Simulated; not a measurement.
# CaS, r2SCAN: a self-consistent calculation at fixed positions

Program: an electronic-structure code (development build), plane waves with its own PAW datasets. The cell is a known structure type with other elements put in, at an estimated volume. It was generated, and needn't be a real material.

## Input

Lengths are in Å, energies in eV and positions fractional. Keys for the starting density, mixing and convergence are left out.

```yaml
crystal:
  lattice:
    - [0.0, 2.723167, 2.723167]
    - [2.723167, 0.0, 2.723167]
    - [2.723167, 2.723167, 0.0]
  atoms:
    - { symbol: Ca, position: [0.0, 0.0, 0.0] }
    - { symbol: S, position: [0.5, 0.5, 0.5] }
kpoints:
  mp_grid: { grid: [6, 6, 6], shift: [0.0, 0.0, 0.0] }
magnetization:
  spin_polarized: false
scf:
  occupations: { method: tetrahedron }
  lower_state_search: "off"
hamiltonian:
  pseudopotentials: { kind: paw }
  xc: r2scan
basis:
  ecutwfc: 500
```

## Result

- Free energy: -2732.2350 eV per cell, -1366.1175 eV per atom (its zero depends on the PAW datasets)
- Valence electrons: 16
- k-points at the start of the run: 16
- Spin: not polarised

Electrons near each atom are the smooth valence density's integral over a sphere (radii in Å: Ca 1.40, S 1.32). The spheres may overlap, only waves up to 11 Å⁻¹ are summed, and the values aren't ionic charges.

| Atom | Electrons |
|---|---|
| Ca 1 | 8.59 |
| S 2 | 5.53 |

Long-wave Fourier components of the smooth valence density, as its integral over the cell times exp(-iG·r), in electrons:

| h k l | d, Å | Re | Im |
|---|---|---|---|
| 0 0 1 | 3.144 | 2.90 | 0.00 |
| 0 1 0 | 3.144 | 2.90 | 0.00 |
| 1 0 0 | 3.144 | 2.90 | 0.00 |
| 1 1 1 | 3.144 | 2.90 | 0.00 |
| 0 1 1 | 2.723 | 7.44 | 0.00 |
| 1 0 1 | 2.723 | 7.44 | 0.00 |
| 1 1 0 | 2.723 | 7.44 | 0.00 |
| 0 1 -1 | 1.926 | 3.99 | 0.00 |
| 1 0 -1 | 1.926 | 3.99 | 0.00 |
| 1 1 2 | 1.926 | 3.99 | 0.00 |
| 1 2 1 | 1.926 | 3.99 | 0.00 |
| 1 -1 0 | 1.926 | 3.99 | 0.00 |
| 2 1 1 | 1.926 | 3.99 | 0.00 |
| 0 1 2 | 1.642 | 2.40 | 0.00 |

This state isn't known to be the ground state.
